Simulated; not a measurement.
# Ca2C2N4H4Cr2, RPBE +U: a self-consistent calculation at fixed positions

Program: an electronic-structure code (development build), plane waves with its own PAW datasets. The cell is a stack of two films. It was generated, and needn't be a real material.

## Input

Lengths are in Å, energies in eV and positions fractional. Keys for the starting density, mixing and convergence are left out.

```yaml
crystal:
  lattice:
    - [3.247429, -0.003073, -0.000178]
    - [-0.949246, 2.998323, -0.003465]
    - [-0.000829, -0.017748, 15.147911]
  atoms:
    - { symbol: Ca, position: [0.402714, 0.182293, 0.118696] }
    - { symbol: Ca, position: [0.02587, 0.481693, 0.509303] }
    - { symbol: C, position: [0.738246, 0.854881, 0.309603] }
    - { symbol: C, position: [0.373287, 0.175523, 0.69766] }
    - { symbol: "N", position: [0.733611, 0.875125, 0.168155] }
    - { symbol: "N", position: [0.397212, 0.203759, 0.544428] }
    - { symbol: "N", position: [0.026851, 0.524454, 0.080465] }
    - { symbol: "N", position: [0.734189, 0.852964, 0.462278] }
    - { symbol: H, position: [0.893053, 0.992306, 0.851536] }
    - { symbol: H, position: [0.388696, 0.475325, 0.955527] }
    - { symbol: H, position: [0.390478, 0.514044, 0.859738] }
    - { symbol: H, position: [0.921851, 0.045895, 0.946186] }
    - { symbol: Cr, position: [0.903338, 0.488959, 0.812634], spin: 3.0 }
    - { symbol: Cr, position: [0.420968, 0.007826, 0.902613], spin: 3.0 }
kpoints:
  mp_grid: { grid: [6, 6, 2], shift: [0.5, 0.0, 0.0] }
magnetization:
  spin_polarized: true
scf:
  occupations: { method: fermi_dirac, width: 0.1031 }
hamiltonian:
  pseudopotentials: { kind: paw }
  xc: rpbe
  hubbard: { projectors: atomic, sites: [{ species: Cr, l: d, u_eff: 3.37 }] }
basis:
  ecutwfc: 420
```

## Result

- Free energy: -12482.6727 eV per cell, -891.6195 eV per atom (its zero depends on the PAW datasets)
- Energy extrapolated to zero smearing: -12482.5460 eV per cell
- Valence electrons: 80
- k-points at the start of the run: 36
- Spin: collinear
- Total spin moment of the cell: about 0.8 μB

Electrons near each atom are the smooth valence density's integral over a sphere (radii in Å: Ca 1.40, C 1.06, N 1.02, H 0.66, Cr 1.40). The spheres may overlap, only waves up to 11 Å⁻¹ are summed, and the values aren't ionic charges. The spin moments are the program's own, from other spheres that don't overlap.

| Atom | Electrons | Spin moment, μB |
|---|---|---|
| Ca 1 | 10.01 | 0.00 |
| Ca 2 | 10.25 | 0.00 |
| C 3 | 2.88 | 0.05 |
| C 4 | 3.03 | -0.33 |
| N 5 | 4.66 | -0.03 |
| N 6 | 4.73 | 0.12 |
| N 7 | 4.65 | 0.20 |
| N 8 | 4.64 | -0.10 |
| H 9 | 0.82 | 0.00 |
| H 10 | 0.68 | 0.06 |
| H 11 | 0.81 | 0.00 |
| H 12 | 0.69 | 0.07 |
| Cr 13 | 13.77 | 2.39 |
| Cr 14 | 14.21 | -1.92 |

Long-wave Fourier components of the smooth valence density, as its integral over the cell times exp(-iG·r), in electrons:

| h k l | d, Å | Re | Im |
|---|---|---|---|
| 0 0 1 | 15.148 | 11.5 | 10.3 |
| 0 0 2 | 7.574 | 8.67 | 6.13 |
| 0 0 3 | 5.049 | -32.1 | -0.08 |
| 0 0 4 | 3.787 | -7.94 | -6.22 |
| 1 0 0 | 3.095 | -1.27 | 1.19 |
| 1 0 -1 | 3.033 | -9.57 | -6.38 |
| 1 0 1 | 3.032 | -3.95 | -0.95 |
| 0 0 5 | 3.030 | -18.6 | 3.54 |
| 0 1 0 | 2.997 | 0.93 | -5.18 |
| 0 1 -1 | 2.942 | 1.49 | 4.00 |
| 0 1 1 | 2.939 | 10.4 | -7.85 |
| 1 0 -2 | 2.866 | 3.02 | -8.71 |
| 1 0 2 | 2.864 | -7.58 | -6.15 |
| 0 1 -2 | 2.789 | 8.63 | -3.75 |

This state isn't known to be the ground state.
